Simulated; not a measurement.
# IScLa2, r2SCAN: a self-consistent calculation at fixed positions

Program: an electronic-structure code (development build), plane waves with its own PAW datasets. The cell is a known structure type with other elements put in, at an estimated volume. It was generated, and needn't be a real material.

## Input

Lengths are in Å, energies in eV and positions fractional. Keys for the starting density, mixing and convergence are left out.

```yaml
crystal:
  lattice:
    - [2.125001, 3.680603, 0.0]
    - [-2.125001, 3.680603, 0.0]
    - [0.0, -2.453735, 7.923909]
  atoms:
    - { symbol: I, position: [0.0, 0.0001, 0.0001] }
    - { symbol: Sc, position: [0.5, 0.5, 0.5] }
    - { symbol: La, position: [0.2322, 0.2322, 0.6966] }
    - { symbol: La, position: [0.7678, 0.7678, 0.3034] }
kpoints:
  mp_grid: { grid: [5, 5, 3], shift: [0.0, 0.0, 0.5] }
magnetization:
  spin_polarized: false
scf:
  occupations: { method: fermi_dirac, width: 0.0203 }
  lower_state_search: "off"
hamiltonian:
  pseudopotentials: { kind: paw }
  xc: r2scan
basis:
  ecutwfc: 500
```

## Result

- Free energy: -22197.8680 eV per cell, -5549.4670 eV per atom (its zero depends on the PAW datasets)
- Energy extrapolated to zero smearing: -22197.8655 eV per cell
- Valence electrons: 50
- k-points at the start of the run: 38
- Spin: not polarised

Electrons near each atom are the smooth valence density's integral over a sphere (radii in Å: I 1.40, Sc 1.40, La 1.40). The spheres may overlap, only waves up to 11 Å⁻¹ are summed, and the values aren't ionic charges.

| Atom | Electrons |
|---|---|
| I 1 | 15.16 |
| Sc 2 | 9.90 |
| La 3 | 8.35 |
| La 4 | 8.35 |

Long-wave Fourier components of the smooth valence density, as its integral over the cell times exp(-iG·r), in electrons:

| h k l | d, Å | Re | Im |
|---|---|---|---|
| 0 0 1 | 7.924 | -0.67 | -0.01 |
| 0 0 2 | 3.962 | 11.0 | -0.02 |
| 0 1 0 | 3.637 | 5.59 | -0.01 |
| 1 1 -1 | 3.637 | 5.59 | 0.00 |
| 1 0 0 | 3.637 | 5.59 | 0.00 |
| 0 1 -1 | 3.516 | 8.79 | 0.00 |
| 1 1 0 | 3.516 | 8.78 | -0.01 |
| 1 0 -1 | 3.516 | 8.79 | 0.01 |
| 0 1 1 | 3.129 | 24.5 | -0.01 |
| 1 0 1 | 3.129 | 24.5 | -0.01 |
| 1 1 -2 | 3.129 | 24.5 | 0.01 |
| 0 1 -2 | 2.910 | 7.73 | 0.01 |
| 1 0 -2 | 2.910 | 7.73 | 0.01 |
| 1 1 1 | 2.910 | 7.73 | -0.01 |

This state isn't known to be the ground state.
